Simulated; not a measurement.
# Ag3Sb3Au3, r2SCAN: a self-consistent calculation at fixed positions

Program: an electronic-structure code (development build), plane waves with its own PAW datasets. The cell is a known structure type with other elements put in, at an estimated volume, with no exact symmetry. It was generated, and needn't be a real material.

## Input

Lengths are in Å, energies in eV and positions fractional. Keys for the starting density, mixing and convergence are left out.

```yaml
crystal:
  lattice:
    - [3.68079464, 6.14771047, 0.02654543]
    - [-3.49269165, 6.03910957, 0.01162381]
    - [0.00880011, 0.01299641, 4.41077004]
  atoms:
    - { symbol: Ag, position: [0.18108, 0.824777, 0.552523] }
    - { symbol: Ag, position: [0.725151, 0.005154, 0.506879] }
    - { symbol: Ag, position: [0.007049, 0.266698, 0.486154] }
    - { symbol: Sb, position: [0.966141, 0.975032, 0.004379] }
    - { symbol: Sb, position: [0.364577, 0.312932, 0.455403] }
    - { symbol: Sb, position: [0.703363, 0.626056, 0.471886] }
    - { symbol: Au, position: [0.598263, 0.436657, 0.043319] }
    - { symbol: Au, position: [0.407325, 0.001678, 0.912692] }
    - { symbol: Au, position: [0.99505, 0.568396, 0.01901] }
kpoints:
  mp_grid: { grid: [3, 3, 4], shift: [0.5, 0.0, 0.0] }
magnetization:
  spin_polarized: false
scf:
  occupations: { method: fermi_dirac }
  lower_state_search: "off"
hamiltonian:
  pseudopotentials: { kind: paw }
  xc: r2scan
basis:
  ecutwfc: 500
```

## Result

- Free energy: -81795.9877 eV per cell, -9088.4431 eV per atom (its zero depends on the PAW datasets)
- Energy extrapolated to zero smearing: -81795.9303 eV per cell
- Valence electrons: 159
- k-points at the start of the run: 19
- Spin: not polarised

Electrons near each atom are the smooth valence density's integral over a sphere (radii in Å: Ag 1.40, Sb 1.40, Au 1.40). The spheres may overlap, only waves up to 11 Å⁻¹ are summed, and the values aren't ionic charges.

| Atom | Electrons |
|---|---|
| Ag 1 | 18.20 |
| Ag 2 | 18.31 |
| Ag 3 | 18.26 |
| Sb 4 | 13.27 |
| Sb 5 | 13.15 |
| Sb 6 | 13.26 |
| Au 7 | 17.82 |
| Au 8 | 17.75 |
| Au 9 | 17.83 |

Long-wave Fourier components of the smooth valence density, as its integral over the cell times exp(-iG·r), in electrons:

| h k l | d, Å | Re | Im |
|---|---|---|---|
| 1 0 0 | 6.264 | 11.0 | 6.99 |
| 0 1 0 | 6.099 | 7.71 | -2.70 |
| 1 1 0 | 6.091 | -0.66 | -1.87 |
| 0 0 1 | 4.411 | -14.0 | 0.91 |
| 1 0 1 | 3.618 | 4.11 | -1.54 |
| 1 0 -1 | 3.595 | -14.3 | 2.13 |
| 1 -1 0 | 3.586 | 0.21 | -15.5 |
| 1 1 1 | 3.583 | 2.70 | -1.24 |
| 2 1 0 | 3.581 | 1.15 | -2.80 |
| 0 1 -1 | 3.575 | -3.30 | -10.2 |
| 0 1 1 | 3.573 | -17.7 | 23.1 |
| 1 1 -1 | 3.562 | -3.37 | 1.68 |
| 1 2 0 | 3.488 | 4.74 | 18.7 |
| 2 0 0 | 3.132 | 12.7 | -6.83 |

This state isn't known to be the ground state.
